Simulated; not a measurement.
# Cu2V4O8, LDA +U: a self-consistent calculation at fixed positions

Program: an electronic-structure code (development build), plane waves with its own PAW datasets. The cell is a known structure type with other elements put in, at an estimated volume. It was generated, and needn't be a real material.

## Input

Lengths are in Å, energies in eV and positions fractional. Keys for the starting density, mixing and convergence are left out.

```yaml
crystal:
  lattice:
    - [-3.07754276, 3.07754276, 3.97248446]
    - [3.07754276, -3.07754276, 3.97248446]
    - [3.07754276, 3.07754276, -3.97248446]
  atoms:
    - { symbol: Cu, position: [0.125, 0.875, 0.25], spin: 1.0 }
    - { symbol: Cu, position: [0.875, 0.125, 0.75], spin: 1.0 }
    - { symbol: V, position: [0.0, 0.5, 0.5], spin: -2.0 }
    - { symbol: V, position: [0.5, 0.5, 0.5], spin: -2.0 }
    - { symbol: V, position: [0.5, 0.5, 0.0], spin: -2.0 }
    - { symbol: V, position: [0.5, 0.0, 0.0], spin: -2.0 }
    - { symbol: O, position: [0.7152, 0.248, 0.4672] }
    - { symbol: O, position: [0.248, 0.2808, 0.5328] }
    - { symbol: O, position: [0.2808, 0.248, 0.0328] }
    - { symbol: O, position: [0.248, 0.7152, 0.9672] }
    - { symbol: O, position: [0.2848, 0.752, 0.5328] }
    - { symbol: O, position: [0.752, 0.2848, 0.0328] }
    - { symbol: O, position: [0.7192, 0.752, 0.9672] }
    - { symbol: O, position: [0.752, 0.7192, 0.4672] }
kpoints:
  mp_grid: { grid: [4, 4, 4], shift: [0.0, 0.0, 0.0] }
magnetization:
  spin_polarized: true
scf:
  occupations: { method: fermi_dirac }
  lower_state_search: "off"
hamiltonian:
  pseudopotentials: { kind: paw }
  xc: lda
  hubbard:
    projectors: atomic
    sites:
      - { l: d, u_eff: 1.02, site: 0 }
      - { l: d, u_eff: 1.02, site: 1 }
      - { l: d, u_eff: 3.87, site: 2 }
      - { l: d, u_eff: 3.87, site: 3 }
      - { l: d, u_eff: 3.87, site: 4 }
      - { l: d, u_eff: 3.87, site: 5 }
total_charge: -1
basis:
  ecutwfc: 420
```

## Result

- Free energy: -28974.9170 eV per cell, -2069.6369 eV per atom (its zero depends on the PAW datasets)
- Energy extrapolated to zero smearing: -28974.8483 eV per cell
- Valence electrons: 139
- k-points at the start of the run: 36 (the crystal's symmetry wasn't imposed)
- Spin: collinear
- Total spin moment of the cell: about -7.0 μB

Electrons near each atom are the smooth valence density's integral over a sphere (radii in Å: Cu 1.40, V 1.40, O 0.95). The spheres may overlap, only waves up to 11 Å⁻¹ are summed, and the values aren't ionic charges. The spin moments are the program's own, from other spheres that don't overlap.

| Atom | Electrons | Spin moment, μB |
|---|---|---|
| Cu 1 | 18.94 | 0.23 |
| Cu 2 | 18.94 | 0.23 |
| V 3 | 12.84 | -1.54 |
| V 4 | 12.84 | -1.54 |
| V 5 | 12.84 | -1.54 |
| V 6 | 12.84 | -1.54 |
| O 7 | 5.74 | 0.07 |
| O 8 | 5.74 | 0.07 |
| O 9 | 5.74 | 0.07 |
| O 10 | 5.74 | 0.07 |
| O 11 | 5.74 | 0.07 |
| O 12 | 5.74 | 0.07 |
| O 13 | 5.74 | 0.07 |
| O 14 | 5.74 | 0.07 |

Long-wave Fourier components of the smooth valence density, as its integral over the cell times exp(-iG·r), in electrons:

| h k l | d, Å | Re | Im |
|---|---|---|---|
| 0 1 0 | 4.866 | -1.38 | 0.00 |
| 0 1 -1 | 4.866 | 1.39 | 0.00 |
| 1 0 0 | 4.866 | -1.39 | 0.00 |
| 1 0 -1 | 4.866 | -1.38 | 0.00 |
| 1 -1 1 | 3.078 | -31.0 | 0.00 |
| 1 -1 -1 | 3.078 | 31.1 | 0.00 |
| 0 2 -1 | 2.934 | -28.7 | 0.00 |
| 1 1 0 | 2.934 | 28.7 | 0.00 |
| 1 1 -2 | 2.934 | -28.7 | 0.00 |
| 2 0 -1 | 2.934 | 28.7 | 0.00 |
| 2 -1 -1 | 2.601 | 30.5 | 0.00 |
| 0 1 1 | 2.601 | 30.5 | 0.00 |
| 0 1 -2 | 2.601 | -30.5 | 0.00 |
| 1 0 1 | 2.601 | -30.5 | 0.00 |

This state isn't known to be the ground state.
